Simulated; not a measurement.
# O8K4As4, r2SCAN: a self-consistent calculation at fixed positions

Program: an electronic-structure code (development build), plane waves with its own PAW datasets. The cell is strained, with displaced atoms. It was generated, and needn't be a real material.

## Input

Lengths are in Å, energies in eV and positions fractional. Keys for the starting density, mixing and convergence are left out.

```yaml
crystal:
  lattice:
    - [6.917828, -0.077406, -0.066403]
    - [-0.080968, 7.148816, 0.06774]
    - [-0.050067, 0.048828, 5.23469]
  atoms:
    - { symbol: O, position: [0.281667, 0.061941, 0.229097] }
    - { symbol: O, position: [0.701654, 0.969443, 0.731611] }
    - { symbol: O, position: [0.278958, 0.418115, 0.736527] }
    - { symbol: O, position: [0.696571, 0.542075, 0.227429] }
    - { symbol: K, position: [0.365454, 0.393745, 0.257022] }
    - { symbol: K, position: [0.622748, 0.572045, 0.742923] }
    - { symbol: K, position: [0.342934, 0.096808, 0.72908] }
    - { symbol: K, position: [0.656371, 0.885354, 0.259486] }
    - { symbol: O, position: [0.277876, 0.730743, 0.98763] }
    - { symbol: O, position: [0.75544, 0.24187, 0.500075] }
    - { symbol: O, position: [0.766372, 0.259177, 0.026526] }
    - { symbol: O, position: [0.264093, 0.723685, 0.549279] }
    - { symbol: As, position: [0.144999, 0.868057, 0.268645] }
    - { symbol: As, position: [0.899865, 0.138195, 0.742534] }
    - { symbol: As, position: [0.164121, 0.630994, 0.793724] }
    - { symbol: As, position: [0.877329, 0.326965, 0.279953] }
kpoints:
  mp_grid: { grid: [3, 3, 4], shift: [0.5, 0.0, 0.5] }
magnetization:
  spin_polarized: false
scf:
  occupations: { method: methfessel_paxton, width: 0.0131 }
  lower_state_search: "off"
hamiltonian:
  pseudopotentials: { kind: paw }
  xc: r2scan
basis:
  ecutwfc: 500
```

## Result

- Free energy: -30173.8203 eV per cell, -1885.8638 eV per atom (its zero depends on the PAW datasets)
- Energy extrapolated to zero smearing: -30173.8203 eV per cell
- Valence electrons: 144
- k-points at the start of the run: 18
- Spin: not polarised

Electrons near each atom are the smooth valence density's integral over a sphere (radii in Å: O 0.95, K 1.40, As 1.40). The spheres may overlap, only waves up to 11 Å⁻¹ are summed, and the values aren't ionic charges.

| Atom | Electrons |
|---|---|
| O 1 | 5.79 |
| O 2 | 5.69 |
| O 3 | 5.78 |
| O 4 | 5.63 |
| K 5 | 7.95 |
| K 6 | 7.91 |
| K 7 | 7.96 |
| K 8 | 7.90 |
| O 9 | 6.19 |
| O 10 | 6.11 |
| O 11 | 5.92 |
| O 12 | 5.96 |
| As 13 | 14.81 |
| As 14 | 14.88 |
| As 15 | 17.50 |
| As 16 | 16.52 |

Long-wave Fourier components of the smooth valence density, as the integral over the cell of the density times exp(-iG·r), in electrons:

| h k l | d, Å | Re | Im |
|---|---|---|---|
| 0 1 0 | 7.146 | -0.05 | -5.63 |
| 1 0 0 | 6.916 | 9.95 | -5.52 |
| 0 0 1 | 5.233 | -2.36 | 1.12 |
| 1 -1 0 | 5.026 | -24.7 | 9.03 |
| 1 1 0 | 4.915 | 35.1 | -4.93 |
| 0 1 1 | 4.260 | -5.43 | 2.06 |
| 1 0 -1 | 4.212 | -6.36 | -2.92 |
| 0 1 -1 | 4.186 | -1.77 | 6.66 |
| 1 0 1 | 4.136 | 5.56 | -3.83 |
| 1 -1 -1 | 3.674 | 23.1 | -0.55 |
| 1 1 -1 | 3.584 | 21.9 | 0.62 |
| 1 1 1 | 3.582 | -22.7 | 2.60 |
| 1 -1 1 | 3.578 | -25.3 | -1.46 |
| 0 2 0 | 3.573 | -6.10 | -3.02 |

This state isn't known to be the ground state.
